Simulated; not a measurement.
# Pr2Co2FeC, PBE: a self-consistent calculation at fixed positions

Program: an electronic-structure code (development build), plane waves with its own PAW datasets. The cell is a known structure type with other elements put in, at an estimated volume. It was generated, and needn't be a real material.

## Input

Lengths are in Å, energies in eV and positions fractional. Keys for the starting density, mixing and convergence are left out.

```yaml
crystal:
  lattice:
    - [-2.032743, 3.010567, 4.353979]
    - [4.065486, 0.0, 0.0]
    - [2.032743, 3.010567, -4.353979]
  atoms:
    - { symbol: Pr, position: [0.19019, 0.69019, 0.80981] }
    - { symbol: Pr, position: [0.80981, 0.30981, 0.19019] }
    - { symbol: Co, position: [0.29263, 0.0, 0.29263] }
    - { symbol: Co, position: [0.70737, 0.0, 0.70737] }
    - { symbol: Fe, position: [0.5, 0.5, 0.5] }
    - { symbol: C, position: [0.0, 0.0, 0.0] }
kpoints:
  mp_grid: { grid: [4, 5, 4], shift: [0.5, 0.5, 0.5] }
magnetization:
  spin_polarized: false
scf:
  occupations: { method: fermi_dirac }
  lower_state_search: "off"
hamiltonian:
  pseudopotentials: { kind: paw }
  xc: pbe
basis:
  ecutwfc: 420
```

## Result

- Free energy: -28852.3425 eV per cell, -4808.7238 eV per atom (its zero depends on the PAW datasets)
- Energy extrapolated to zero smearing: -28851.8652 eV per cell
- Valence electrons: 80
- k-points at the start of the run: 26
- Spin: not polarised

Electrons near each atom are the smooth valence density's integral over a sphere (radii in Å: Pr 1.40, Co 1.39, Fe 1.40, C 1.06). The spheres may overlap, only waves up to 11 Å⁻¹ are summed, and the values aren't ionic charges.

| Atom | Electrons |
|---|---|
| Pr 1 | 10.44 |
| Pr 2 | 10.44 |
| Co 3 | 17.24 |
| Co 4 | 17.24 |
| Fe 5 | 15.62 |
| C 6 | 4.04 |

Long-wave Fourier components of the smooth valence density, as its integral over the cell times exp(-iG·r), in electrons:

| h k l | d, Å | Re | Im |
|---|---|---|---|
| 0 0 1 | 4.952 | -11.9 | 0.00 |
| 1 0 0 | 4.952 | -11.9 | 0.00 |
| 1 0 -1 | 4.354 | 33.7 | 0.00 |
| 0 1 0 | 3.684 | 12.5 | 0.00 |
| 1 -1 -1 | 3.684 | 12.5 | 0.00 |
| 0 1 1 | 3.369 | -5.24 | 0.00 |
| 1 -1 0 | 3.369 | -5.24 | 0.00 |
| 1 0 1 | 3.011 | 3.36 | 0.00 |
| 0 1 -1 | 2.665 | 13.2 | 0.00 |
| 1 1 0 | 2.665 | 13.2 | 0.00 |
| 1 -1 -2 | 2.665 | 13.2 | 0.00 |
| 2 -1 -1 | 2.665 | 13.2 | 0.00 |
| 1 0 -2 | 2.615 | -22.6 | 0.00 |
| 2 0 -1 | 2.615 | -22.6 | 0.00 |

This state isn't known to be the ground state.
